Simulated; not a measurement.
# W2Be2B2, revPBE: a self-consistent calculation at fixed positions

Program: an electronic-structure code (development build), plane waves with its own PAW datasets. The cell is a known structure type with other elements put in, then strained and with its atoms displaced. It was generated, and needn't be a real material.

## Input

Lengths are in Å, energies in eV and positions fractional. Keys for the starting density, mixing and convergence are left out.

```yaml
crystal:
  lattice:
    - [3.00224, -0.082131, 0.007261]
    - [1.67985, -6.700766, -0.013935]
    - [-0.007022, -0.007807, -2.963731]
  atoms:
    - { symbol: W, position: [0.410086, 0.178429, 0.766298] }
    - { symbol: W, position: [0.627578, 0.827299, 0.300376] }
    - { symbol: Be, position: [0.169669, 0.595156, 0.747427] }
    - { symbol: Be, position: [0.767064, 0.395016, 0.276967] }
    - { symbol: B, position: [0.947494, 0.082806, 0.254277] }
    - { symbol: B, position: [0.055119, 0.916461, 0.754348] }
kpoints:
  mp_grid: { grid: [6, 3, 6], shift: [0.5, 0.5, 0.0] }
magnetization:
  spin_polarized: false
scf:
  occupations: { method: fermi_dirac }
  lower_state_search: "off"
hamiltonian:
  pseudopotentials: { kind: paw }
  xc: revpbe
basis:
  ecutwfc: 420
```

## Result

- Free energy: -21287.9603 eV per cell, -3547.9934 eV per atom (its zero depends on the PAW datasets)
- Energy extrapolated to zero smearing: -21287.9265 eV per cell
- Valence electrons: 38
- k-points at the start of the run: 54
- Spin: not polarised

Electrons near each atom are the smooth valence density's integral over a sphere (radii in Å: W 1.40, Be 1.31, B 1.15). The spheres may overlap, only waves up to 11 Å⁻¹ are summed, and the values aren't ionic charges.

| Atom | Electrons |
|---|---|
| W 1 | 13.13 |
| W 2 | 13.18 |
| Be 3 | 2.07 |
| Be 4 | 2.11 |
| B 5 | 3.74 |
| B 6 | 3.75 |

Long-wave Fourier components of the smooth valence density, as its integral over the cell times exp(-iG·r), in electrons:

| h k l | d, Å | Re | Im |
|---|---|---|---|
| 0 1 0 | 6.652 | 12.8 | -0.26 |
| 0 2 0 | 3.326 | -7.72 | 0.40 |
| 0 0 1 | 2.964 | -1.69 | 0.34 |
| 1 1 0 | 2.960 | -10.1 | 1.93 |
| 1 0 0 | 2.892 | -8.05 | 1.39 |
| 0 1 1 | 2.713 | 8.92 | -2.44 |
| 0 1 -1 | 2.702 | -10.1 | -2.23 |
| 1 2 0 | 2.549 | 0.45 | -0.09 |
| 1 -1 0 | 2.424 | 3.06 | -0.34 |
| 0 2 1 | 2.219 | 6.92 | -2.00 |
| 0 3 0 | 2.217 | -9.22 | 0.52 |
| 0 2 -1 | 2.207 | -5.83 | -1.23 |
| 1 1 -1 | 2.098 | 4.61 | 0.35 |
| 1 1 1 | 2.091 | -2.78 | 0.82 |

This state isn't known to be the ground state.
